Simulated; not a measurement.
# Ag6Sn2, a composed functional: a self-consistent calculation at fixed positions

Program: an electronic-structure code (development build), plane waves with its own PAW datasets. The cell matches entry 9011118 of the Crystallography Open Database, at 1.022 times its volume per atom.

## Input

Lengths are in Å, energies in eV and positions fractional. Keys for the starting density, mixing and convergence are left out.

```yaml
crystal:
  lattice:
    - [6.010917, 0.0, 0.0]
    - [0.0, 4.814575, 0.0]
    - [0.0, 0.0, 5.221581]
  atoms:
    - { symbol: Ag, position: [0.0, 0.25, 0.6631] }
    - { symbol: Ag, position: [0.5, 0.25, 0.6631] }
    - { symbol: Ag, position: [0.5, 0.75, 0.3369] }
    - { symbol: Ag, position: [0.0, 0.75, 0.3369] }
    - { symbol: Ag, position: [0.25, 0.75, 0.8277] }
    - { symbol: Ag, position: [0.75, 0.25, 0.1723] }
    - { symbol: Sn, position: [0.25, 0.25, 0.1687] }
    - { symbol: Sn, position: [0.75, 0.75, 0.8313] }
kpoints:
  mp_grid: { grid: [3, 4, 4], shift: [0.0, 0.5, 0.0] }
magnetization:
  spin_polarized: false
scf:
  occupations: { method: fermi_dirac, width: 0.0739 }
  lower_state_search: "off"
hamiltonian:
  pseudopotentials: { kind: paw }
  xc: { exchange: r2scan, correlation: pbe }
basis:
  ecutwfc: 500
```

## Result

- Free energy: -57698.0471 eV per cell, -7212.2559 eV per atom (its zero depends on the PAW datasets)
- Energy extrapolated to zero smearing: -57698.0275 eV per cell
- Valence electrons: 142
- k-points at the start of the run: 12
- Spin: not polarised

Electrons near each atom are the smooth valence density's integral over a sphere (radii in Å: Ag 1.40, Sn 1.40). The spheres may overlap, only waves up to 11 Å⁻¹ are summed, and the values aren't ionic charges.

| Atom | Electrons |
|---|---|
| Ag 1 | 18.09 |
| Ag 2 | 18.09 |
| Ag 3 | 18.09 |
| Ag 4 | 18.09 |
| Ag 5 | 18.08 |
| Ag 6 | 18.08 |
| Sn 7 | 12.22 |
| Sn 8 | 12.22 |

Long-wave Fourier components of the smooth valence density, as its integral over the cell times exp(-iG·r), in electrons:

| h k l | d, Å | Re | Im |
|---|---|---|---|
| 0 0 1 | 5.222 | -7.61 | 0.00 |
| 1 0 1 | 3.942 | 8.88 | 0.00 |
| 1 0 -1 | 3.942 | -8.88 | 0.00 |
| 1 1 0 | 3.758 | 9.75 | 0.00 |
| 1 -1 0 | 3.758 | -9.75 | 0.00 |
| 0 1 1 | 3.540 | 7.07 | 0.00 |
| 0 1 -1 | 3.540 | -7.07 | 0.00 |
| 1 1 1 | 3.050 | 3.94 | 0.00 |
| 1 1 -1 | 3.050 | 3.94 | 0.00 |
| 1 -1 1 | 3.050 | -3.94 | 0.00 |
| 1 -1 -1 | 3.050 | -3.94 | 0.00 |
| 2 0 0 | 3.006 | 9.04 | 0.00 |
| 0 0 2 | 2.611 | -40.9 | 0.00 |
| 2 0 1 | 2.605 | -40.9 | 0.00 |

This state isn't known to be the ground state.
